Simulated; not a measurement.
# Cd2P2S6, a composed functional: a self-consistent calculation at fixed positions

Program: an electronic-structure code (development build), plane waves with its own PAW datasets. The cell matches entry 2101404 of the Crystallography Open Database, at 0.984 times its volume per atom.

## Input

Lengths are in Å, energies in eV and positions fractional. Keys for the starting density, mixing and convergence are left out.

```yaml
crystal:
  lattice:
    - [3.095016, 5.360722, 0.0]
    - [-3.095016, 5.360722, 0.0]
    - [-3.095016, 1.786904, 6.461213]
  atoms:
    - { symbol: Cd, position: [0.3291, 0.3418, 0.9873] }
    - { symbol: Cd, position: [0.67128, 0.65744, 0.01394] }
    - { symbol: P, position: [0.0567, 0.8866, 0.17] }
    - { symbol: P, position: [0.9424, 0.1152, 0.8271] }
    - { symbol: S, position: [0.7651, 0.1362, 0.2603] }
    - { symbol: S, position: [0.0987, 0.5048, 0.2603] }
    - { symbol: S, position: [0.3965, 0.8384, 0.2603] }
    - { symbol: S, position: [0.2303, 0.8648, 0.7413] }
    - { symbol: S, position: [0.9049, 0.489, 0.7413] }
    - { symbol: S, position: [0.6061, 0.1636, 0.7413] }
kpoints:
  mp_grid: { grid: [4, 4, 3], shift: [0.0, 0.5, 0.5] }
magnetization:
  spin_polarized: false
scf:
  occupations: { method: fermi_dirac }
  lower_state_search: "off"
hamiltonian:
  pseudopotentials: { kind: paw }
  xc: { exchange: { pbe: 0.49, b88: 0.51 }, correlation: pbe }
basis:
  ecutwfc: 420
```

## Result

- Free energy: -23469.3618 eV per cell, -2346.9362 eV per atom (its zero depends on the PAW datasets)
- Energy extrapolated to zero smearing: -23469.3618 eV per cell
- Valence electrons: 86
- k-points at the start of the run: 24
- Spin: not polarised

Electrons near each atom are the smooth valence density's integral over a sphere (radii in Å: Cd 1.40, P 1.39, S 1.32). The spheres may overlap, only waves up to 11 Å⁻¹ are summed, and the values aren't ionic charges.

| Atom | Electrons |
|---|---|
| Cd 1 | 18.68 |
| Cd 2 | 18.66 |
| P 3 | 5.49 |
| P 4 | 5.63 |
| S 5 | 5.43 |
| S 6 | 5.43 |
| S 7 | 5.43 |
| S 8 | 5.47 |
| S 9 | 5.47 |
| S 10 | 5.47 |

Long-wave Fourier components of the smooth valence density, as its integral over the cell times exp(-iG·r), in electrons:

| h k l | d, Å | Re | Im |
|---|---|---|---|
| 0 0 1 | 6.461 | 37.8 | -0.10 |
| 0 1 1 | 5.167 | -8.65 | 0.04 |
| 1 0 0 | 5.167 | -8.67 | 0.03 |
| 1 1 0 | 5.167 | -8.67 | -0.03 |
| 0 1 0 | 4.691 | -11.9 | -0.29 |
| 1 0 -1 | 4.691 | -11.9 | -0.30 |
| 1 1 1 | 4.691 | -11.9 | 0.30 |
| 1 1 -1 | 3.595 | -12.6 | -0.26 |
| 0 1 2 | 3.595 | -12.6 | 0.26 |
| 1 0 1 | 3.595 | -12.6 | 0.26 |
| 0 0 2 | 3.231 | 8.38 | -0.08 |
| 0 1 -1 | 3.141 | -18.7 | -0.10 |
| 1 0 -2 | 3.141 | -18.7 | -0.10 |
| 1 1 2 | 3.141 | -18.7 | 0.10 |

This state isn't known to be the ground state.
